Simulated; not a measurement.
# O2W, r2SCAN: a self-consistent calculation at fixed positions

Program: an electronic-structure code (development build), plane waves with its own PAW datasets. The system is an isolated atom, molecule or cluster in a periodic box.

## Input

Lengths are in Å, energies in eV and positions fractional. Keys for the starting density, mixing and convergence are left out.

```yaml
crystal:
  lattice:
    - [13.396982, 0.0, 0.0]
    - [0.0, 13.396982, 0.0]
    - [0.0, 0.0, 13.396982]
  atoms:
    - { symbol: O, position: [0.5, 0.5, 0.5] }
    - { symbol: W, position: [0.410719053, 0.554022912, 0.569424542] }
    - { symbol: O, position: [0.464741966, 0.643303859, 0.638849084] }
kpoints:
  mp_grid: { grid: [1, 1, 1], shift: [0.0, 0.0, 0.0] }
magnetization:
  spin_polarized: false
scf:
  occupations: { method: fermi_dirac }
  lower_state_search: "off"
hamiltonian:
  pseudopotentials: { kind: paw }
  xc: r2scan
basis:
  ecutwfc: 500
```

## Result

- Free energy: -11529.5670 eV per cell, -3843.1890 eV per atom (its zero depends on the PAW datasets)
- Energy extrapolated to zero smearing: -11529.5651 eV per cell
- Valence electrons: 26
- k-points at the start of the run: 1
- Spin: not polarised

Electrons near each atom are the smooth valence density's integral over a sphere (radii in Å: O 0.95, W 1.40). The spheres may overlap, only waves up to 11 Å⁻¹ are summed, and the values aren't ionic charges.

| Atom | Electrons |
|---|---|
| O 1 | 5.76 |
| W 2 | 13.57 |
| O 3 | 5.76 |

Long-wave Fourier components of the smooth valence density, as its integral over the cell times exp(-iG·r), in electrons:

| h k l | d, Å | Re | Im |
|---|---|---|---|
| 0 0 1 | 13.397 | -21.8 | 10.2 |
| 0 1 0 | 13.397 | -22.2 | 9.15 |
| 1 0 0 | 13.397 | -23.2 | -8.19 |
| 0 1 1 | 9.473 | 13.7 | -14.7 |
| 0 1 -1 | 9.473 | 24.4 | 1.00 |
| 1 0 1 | 9.473 | 23.2 | -2.19 |
| 1 0 -1 | 9.473 | 15.7 | 15.8 |
| 1 1 0 | 9.473 | 23.0 | -1.13 |
| 1 -1 0 | 9.473 | 16.5 | 15.2 |
| 1 1 1 | 7.735 | -17.9 | 8.58 |
| 1 1 -1 | 7.735 | -21.3 | -8.40 |
| 1 -1 1 | 7.735 | -22.4 | -6.74 |
| 1 -1 -1 | 7.735 | -6.33 | -17.2 |
| 0 0 2 | 6.699 | 12.2 | -14.6 |

This state isn't known to be the ground state.
